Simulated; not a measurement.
# CoS4Mo2, a composed functional: a self-consistent calculation at fixed positions

Program: an electronic-structure code (development build), plane waves with its own PAW datasets. The cell is strained, with displaced atoms. It was generated, and needn't be a real material.

## Input

Lengths are in Å, energies in eV and positions fractional. Keys for the starting density, mixing and convergence are left out.

```yaml
crystal:
  lattice:
    - [0.018373, 3.338571, 0.00375]
    - [3.756013, -1.642663, 5.257266]
    - [3.003863, 0.010076, -5.329734]
  atoms:
    - { symbol: Co, position: [0.987477, 0.981055, 0.000167] }
    - { symbol: S, position: [0.404303, 0.739085, 0.040532] }
    - { symbol: S, position: [0.637855, 0.272459, 0.970292] }
    - { symbol: S, position: [0.148559, 0.208052, 0.459514] }
    - { symbol: S, position: [0.901622, 0.797962, 0.553239] }
    - { symbol: Mo, position: [0.23146, 0.518117, 0.305603] }
    - { symbol: Mo, position: [0.737579, 0.488129, 0.692021] }
kpoints:
  mp_grid: { grid: [6, 3, 3], shift: [0.5, 0.5, 0.0] }
magnetization:
  spin_polarized: false
scf:
  occupations: { method: fermi_dirac }
  lower_state_search: "off"
hamiltonian:
  pseudopotentials: { kind: paw }
  xc: { exchange: r2scan, correlation: pbe }
basis:
  ecutwfc: 500
```

## Result

- Free energy: -18692.4954 eV per cell, -2670.3565 eV per atom (its zero depends on the PAW datasets)
- Energy extrapolated to zero smearing: -18692.4356 eV per cell
- Valence electrons: 69
- k-points at the start of the run: 27
- Spin: not polarised

Electrons near each atom are the smooth valence density's integral over a sphere (radii in Å: Co 1.39, S 1.32, Mo 1.40). The spheres may overlap, only waves up to 11 Å⁻¹ are summed, and the values aren't ionic charges.

| Atom | Electrons |
|---|---|
| Co 1 | 16.47 |
| S 2 | 5.47 |
| S 3 | 5.40 |
| S 4 | 5.47 |
| S 5 | 5.49 |
| Mo 6 | 12.56 |
| Mo 7 | 12.59 |

Long-wave Fourier components of the smooth valence density, as its integral over the cell times exp(-iG·r), in electrons:

| h k l | d, Å | Re | Im |
|---|---|---|---|
| 0 1 0 | 5.862 | -6.18 | 2.28 |
| 0 0 1 | 5.545 | 7.45 | -0.02 |
| 0 1 -1 | 5.298 | 18.1 | 1.66 |
| 0 1 1 | 3.378 | 18.0 | 1.63 |
| 1 0 0 | 3.220 | 13.0 | 1.01 |
| 0 2 -1 | 3.212 | 10.1 | 3.48 |
| 1 -1 0 | 3.202 | 12.7 | -1.09 |
| 0 1 -2 | 3.054 | 20.7 | 0.92 |
| 1 -1 1 | 2.933 | 21.5 | 2.19 |
| 0 2 0 | 2.931 | 17.6 | 2.93 |
| 1 0 -1 | 2.926 | 20.9 | 2.83 |
| 0 0 2 | 2.772 | 9.34 | -0.76 |
| 1 0 1 | 2.662 | -7.86 | 0.88 |
| 0 2 -2 | 2.649 | -7.25 | 3.33 |

This state isn't known to be the ground state.
